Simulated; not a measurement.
# Cl8Cu2Rb4, PBE: a self-consistent calculation at fixed positions

Program: an electronic-structure code (development build), plane waves with its own PAW datasets. The cell is a slab in vacuum. It was generated, and needn't be a real material.

## Input

Lengths are in Å, energies in eV and positions fractional. Keys for the starting density, mixing and convergence are left out.

```yaml
crystal:
  lattice:
    - [7.356179, 0.0, 0.0]
    - [0.088075, -8.640635, 0.0]
    - [0.0, 0.0, 17.842277]
  atoms:
    - { symbol: Cl, position: [0.015426, 0.03025, 0.279995] }
    - { symbol: Cl, position: [0.506988, 0.363778, 0.365524] }
    - { symbol: Cl, position: [0.991679, 0.550182, 0.173028] }
    - { symbol: Cl, position: [0.506154, 0.209086, 0.082831] }
    - { symbol: Cl, position: [0.75241, 0.695621, 0.313731] }
    - { symbol: Cl, position: [0.247659, 0.698606, 0.324375] }
    - { symbol: Cl, position: [0.238532, 0.864098, 0.130058] }
    - { symbol: Cl, position: [0.73038, 0.900587, 0.111799] }
    - { symbol: Cu, position: [0.002636, 0.766008, 0.221676] }
    - { symbol: Cu, position: [0.504956, 0.98065, 0.029077] }
    - { symbol: Rb, position: [0.029097, 0.381911, 0.364792] }
    - { symbol: Rb, position: [0.512644, 0.012752, 0.270932] }
    - { symbol: Rb, position: [0.991128, 0.220922, 0.082703] }
    - { symbol: Rb, position: [0.495747, 0.531566, 0.162324] }
kpoints:
  mp_grid: { grid: [3, 2, 1], shift: [0.5, 0.5, 0.0] }
magnetization:
  spin_polarized: false
scf:
  occupations: { method: fermi_dirac }
  lower_state_search: "off"
hamiltonian:
  pseudopotentials: { kind: paw }
  xc: pbe
basis:
  ecutwfc: 420
```

## Result

- Free energy: -34970.7708 eV per cell, -2497.9122 eV per atom (its zero depends on the PAW datasets)
- Energy extrapolated to zero smearing: -34970.6060 eV per cell
- Valence electrons: 130
- k-points at the start of the run: 3
- Spin: not polarised

Electrons near each atom are the smooth valence density's integral over a sphere (radii in Å: Cl 1.28, Cu 1.40, Rb 1.40). The spheres may overlap, only waves up to 11 Å⁻¹ are summed, and the values aren't ionic charges.

| Atom | Electrons |
|---|---|
| Cl 1 | 6.14 |
| Cl 2 | 6.09 |
| Cl 3 | 6.32 |
| Cl 4 | 6.25 |
| Cl 5 | 6.10 |
| Cl 6 | 6.10 |
| Cl 7 | 6.15 |
| Cl 8 | 6.19 |
| Cu 9 | 18.40 |
| Cu 10 | 18.26 |
| Rb 11 | 7.43 |
| Rb 12 | 7.44 |
| Rb 13 | 7.43 |
| Rb 14 | 7.43 |

Long-wave Fourier components of the smooth valence density, as its integral over the cell times exp(-iG·r), in electrons:

| h k l | d, Å | Re | Im |
|---|---|---|---|
| 0 0 1 | 17.842 | 34.3 | -92.5 |
| 0 0 2 | 8.921 | -23.5 | -22.0 |
| 0 1 0 | 8.641 | 18.6 | 19.0 |
| 0 1 1 | 7.777 | 48.8 | -0.62 |
| 0 1 -1 | 7.777 | 4.83 | 6.98 |
| 1 0 0 | 7.356 | -0.55 | -0.07 |
| 1 0 1 | 6.801 | -16.3 | -10.8 |
| 1 0 -1 | 6.801 | -14.4 | 16.2 |
| 0 1 2 | 6.207 | 22.2 | -42.3 |
| 0 1 -2 | 6.207 | 6.55 | -11.3 |
| 0 0 3 | 5.947 | 13.8 | -8.85 |
| 1 0 2 | 5.675 | -29.3 | 4.13 |
| 1 0 -2 | 5.675 | -33.6 | -0.32 |
| 1 1 0 | 5.630 | -15.8 | 16.3 |

This state isn't known to be the ground state.
